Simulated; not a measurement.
# Bi2K2F12, r2SCAN: a self-consistent calculation at fixed positions

Program: an electronic-structure code (development build), plane waves with its own PAW datasets. The cell is strained, with displaced atoms. It was generated, and needn't be a real material.

## Input

Lengths are in Å, energies in eV and positions fractional. Keys for the starting density, mixing and convergence are left out.

```yaml
crystal:
  lattice:
    - [5.22603, 0.079205, -0.045158]
    - [0.079205, 5.264155, 0.032285]
    - [-0.086651, 0.061949, 10.826144]
  atoms:
    - { symbol: Bi, position: [0.992657, 0.018285, 0.252078] }
    - { symbol: Bi, position: [0.987394, 0.969756, 0.763974] }
    - { symbol: K, position: [0.567572, 0.527004, 0.99435] }
    - { symbol: K, position: [0.501984, 0.482242, 0.481956] }
    - { symbol: F, position: [0.245769, 0.696223, 0.259391] }
    - { symbol: F, position: [0.688862, 0.702838, 0.752535] }
    - { symbol: F, position: [0.725689, 0.237009, 0.252191] }
    - { symbol: F, position: [0.312076, 0.280176, 0.766793] }
    - { symbol: F, position: [0.285825, 0.087774, 0.107171] }
    - { symbol: F, position: [0.062537, 0.731005, 0.87405] }
    - { symbol: F, position: [0.711791, 0.900986, 0.120402] }
    - { symbol: F, position: [0.883889, 0.280405, 0.895694] }
    - { symbol: F, position: [0.766214, 0.10853, 0.61712] }
    - { symbol: F, position: [0.909478, 0.724275, 0.393621] }
    - { symbol: F, position: [0.274473, 0.843421, 0.604051] }
    - { symbol: F, position: [0.116128, 0.277571, 0.392273] }
kpoints:
  mp_grid: { grid: [4, 4, 2], shift: [0.5, 0.5, 0.0] }
magnetization:
  spin_polarized: false
scf:
  occupations: { method: fermi_dirac }
  lower_state_search: "off"
hamiltonian:
  pseudopotentials: { kind: paw }
  xc: r2scan
basis:
  ecutwfc: 500
```

## Result

- Free energy: -37620.2532 eV per cell, -2351.2658 eV per atom (its zero depends on the PAW datasets)
- Energy extrapolated to zero smearing: -37620.2508 eV per cell
- Valence electrons: 132
- k-points at the start of the run: 16
- Spin: not polarised

Electrons near each atom are the smooth valence density's integral over a sphere (radii in Å: Bi 1.40, K 1.40, F 0.96). The spheres may overlap, only waves up to 11 Å⁻¹ are summed, and the values aren't ionic charges.

| Atom | Electrons |
|---|---|
| Bi 1 | 13.06 |
| Bi 2 | 13.08 |
| K 3 | 7.83 |
| K 4 | 7.82 |
| F 5 | 6.64 |
| F 6 | 6.66 |
| F 7 | 6.84 |
| F 8 | 6.57 |
| F 9 | 6.61 |
| F 10 | 6.86 |
| F 11 | 6.68 |
| F 12 | 6.65 |
| F 13 | 6.65 |
| F 14 | 6.64 |
| F 15 | 6.59 |
| F 16 | 6.65 |

Long-wave Fourier components of the smooth valence density, as its integral over the cell times exp(-iG·r), in electrons:

| h k l | d, Å | Re | Im |
|---|---|---|---|
| 0 0 1 | 10.824 | 0.67 | -0.35 |
| 0 0 2 | 5.412 | -26.0 | 6.72 |
| 0 1 0 | 5.262 | 19.0 | 2.56 |
| 1 0 0 | 5.224 | 21.2 | 5.29 |
| 0 1 1 | 4.755 | -1.69 | -3.21 |
| 1 0 -1 | 4.736 | 1.07 | 5.90 |
| 0 1 -1 | 4.710 | 6.66 | 1.97 |
| 1 0 1 | 4.674 | -2.99 | 3.76 |
| 0 1 2 | 3.796 | -21.9 | -23.3 |
| 1 0 -2 | 3.791 | -22.5 | -21.7 |
| 1 1 0 | 3.765 | 26.7 | 3.21 |
| 0 1 -2 | 3.750 | -25.2 | 21.2 |
| 1 0 2 | 3.727 | -20.9 | 22.2 |
| 1 -1 0 | 3.652 | 23.2 | -0.65 |

This state isn't known to be the ground state.
